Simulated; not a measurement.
# PbSeCa3, a composed functional: a self-consistent calculation at fixed positions

Program: an electronic-structure code (development build), plane waves with its own PAW datasets. The cell is a known structure type with other elements put in, at an estimated volume. It was generated, and needn't be a real material.

## Input

Lengths are in Å, energies in eV and positions fractional. Keys for the starting density, mixing and convergence are left out.

```yaml
crystal:
  lattice:
    - [5.149905, 0.0, 0.0]
    - [0.0, 5.149905, 0.0]
    - [0.0, 0.0, 5.149905]
  atoms:
    - { symbol: Pb, position: [0.5, 0.5, 0.5] }
    - { symbol: Se, position: [0.0, 0.0, 0.0] }
    - { symbol: Ca, position: [0.0, 0.5, 0.5] }
    - { symbol: Ca, position: [0.5, 0.0, 0.5] }
    - { symbol: Ca, position: [0.5, 0.5, 0.0] }
kpoints:
  mp_grid: { grid: [4, 4, 4], shift: [0.5, 0.5, 0.5] }
magnetization:
  spin_polarized: false
scf:
  occupations: { method: gaussian, width: 0.0568 }
  lower_state_search: "off"
hamiltonian:
  pseudopotentials: { kind: paw }
  xc: { exchange: r2scan, correlation: pbesol }
basis:
  ecutwfc: 500
```

## Result

- Free energy: -22894.6028 eV per cell, -4578.9206 eV per atom (its zero depends on the PAW datasets)
- Energy extrapolated to zero smearing: -22894.6028 eV per cell
- Valence electrons: 60
- k-points at the start of the run: 4
- Spin: not polarised

Electrons near each atom are the smooth valence density's integral over a sphere (radii in Å: Pb 1.40, Se 1.40, Ca 1.40). The spheres may overlap, only waves up to 11 Å⁻¹ are summed, and the values aren't ionic charges.

| Atom | Electrons |
|---|---|
| Pb 1 | 12.93 |
| Se 2 | 14.91 |
| Ca 3 | 8.69 |
| Ca 4 | 8.69 |
| Ca 5 | 8.69 |

Long-wave Fourier components of the smooth valence density, as its integral over the cell times exp(-iG·r), in electrons:

| h k l | d, Å | Re | Im |
|---|---|---|---|
| 0 0 1 | 5.150 | -5.24 | 0.00 |
| 0 1 0 | 5.150 | -5.24 | 0.00 |
| 1 0 0 | 5.150 | -5.24 | 0.00 |
| 0 1 1 | 3.642 | 15.1 | 0.00 |
| 0 1 -1 | 3.642 | 15.1 | 0.00 |
| 1 0 1 | 3.642 | 15.1 | 0.00 |
| 1 0 -1 | 3.642 | 15.1 | 0.00 |
| 1 1 0 | 3.642 | 15.1 | 0.00 |
| 1 -1 0 | 3.642 | 15.1 | 0.00 |
| 1 1 1 | 2.973 | 20.1 | 0.00 |
| 1 1 -1 | 2.973 | 20.1 | 0.00 |
| 1 -1 1 | 2.973 | 20.1 | 0.00 |
| 1 -1 -1 | 2.973 | 20.1 | 0.00 |
| 0 0 2 | 2.575 | 30.4 | 0.00 |

This state isn't known to be the ground state.
